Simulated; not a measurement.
# Pt3SiLa, PBE: a self-consistent calculation at fixed positions

Program: an electronic-structure code (development build), plane waves with its own PAW datasets. The cell is a known structure type with other elements put in, then strained and with its atoms displaced. It was generated, and needn't be a real material.

## Input

Lengths are in Å, energies in eV and positions fractional. Keys for the starting density, mixing and convergence are left out.

```yaml
crystal:
  lattice:
    - [4.222172, -0.088308, -0.120838]
    - [-0.088308, 4.250097, -0.015326]
    - [-0.153161, -0.019426, 5.200786]
  atoms:
    - { symbol: Pt, position: [0.500368, 0.518565, 0.088672] }
    - { symbol: Si, position: [0.501638, 0.511858, 0.639242] }
    - { symbol: Pt, position: [0.987179, 0.488037, 0.525356] }
    - { symbol: Pt, position: [0.502847, 0.990695, 0.49874] }
    - { symbol: La, position: [0.970983, 0.007769, 0.004954] }
kpoints:
  mp_grid: { grid: [4, 4, 4], shift: [0.5, 0.0, 0.0] }
magnetization:
  spin_polarized: false
scf:
  occupations: { method: gaussian, width: 0.0589 }
  lower_state_search: "off"
hamiltonian:
  pseudopotentials: { kind: paw }
  xc: pbe
basis:
  ecutwfc: 420
```

## Result

- Free energy: -44458.9431 eV per cell, -8891.7886 eV per atom (its zero depends on the PAW datasets)
- Energy extrapolated to zero smearing: -44458.9429 eV per cell
- Valence electrons: 69
- k-points at the start of the run: 32
- Spin: not polarised

Electrons near each atom are the smooth valence density's integral over a sphere (radii in Å: Pt 1.40, Si 1.40, La 1.40). The spheres may overlap, only waves up to 11 Å⁻¹ are summed, and the values aren't ionic charges.

| Atom | Electrons |
|---|---|
| Pt 1 | 17.13 |
| Si 2 | 4.98 |
| Pt 3 | 17.29 |
| Pt 4 | 17.24 |
| La 5 | 8.23 |

Long-wave Fourier components of the smooth valence density, as its integral over the cell times exp(-iG·r), in electrons:

| h k l | d, Å | Re | Im |
|---|---|---|---|
| 0 0 1 | 5.194 | -11.3 | -3.84 |
| 0 1 0 | 4.247 | -9.56 | 1.25 |
| 1 0 0 | 4.214 | -9.74 | 2.58 |
| 1 0 -1 | 3.370 | -4.33 | -7.30 |
| 0 1 -1 | 3.303 | -5.49 | -1.92 |
| 0 1 1 | 3.273 | -3.92 | 4.00 |
| 1 0 1 | 3.183 | -4.61 | 6.51 |
| 1 -1 0 | 3.056 | -5.94 | 3.09 |
| 1 1 0 | 2.930 | -5.79 | -2.96 |
| 1 -1 -1 | 2.676 | 29.4 | 7.00 |
| 1 1 -1 | 2.605 | 29.3 | 7.23 |
| 0 0 2 | 2.597 | 25.3 | -12.1 |
| 1 -1 1 | 2.594 | 29.4 | -5.01 |
| 1 1 1 | 2.503 | 27.2 | -4.44 |

This state isn't known to be the ground state.
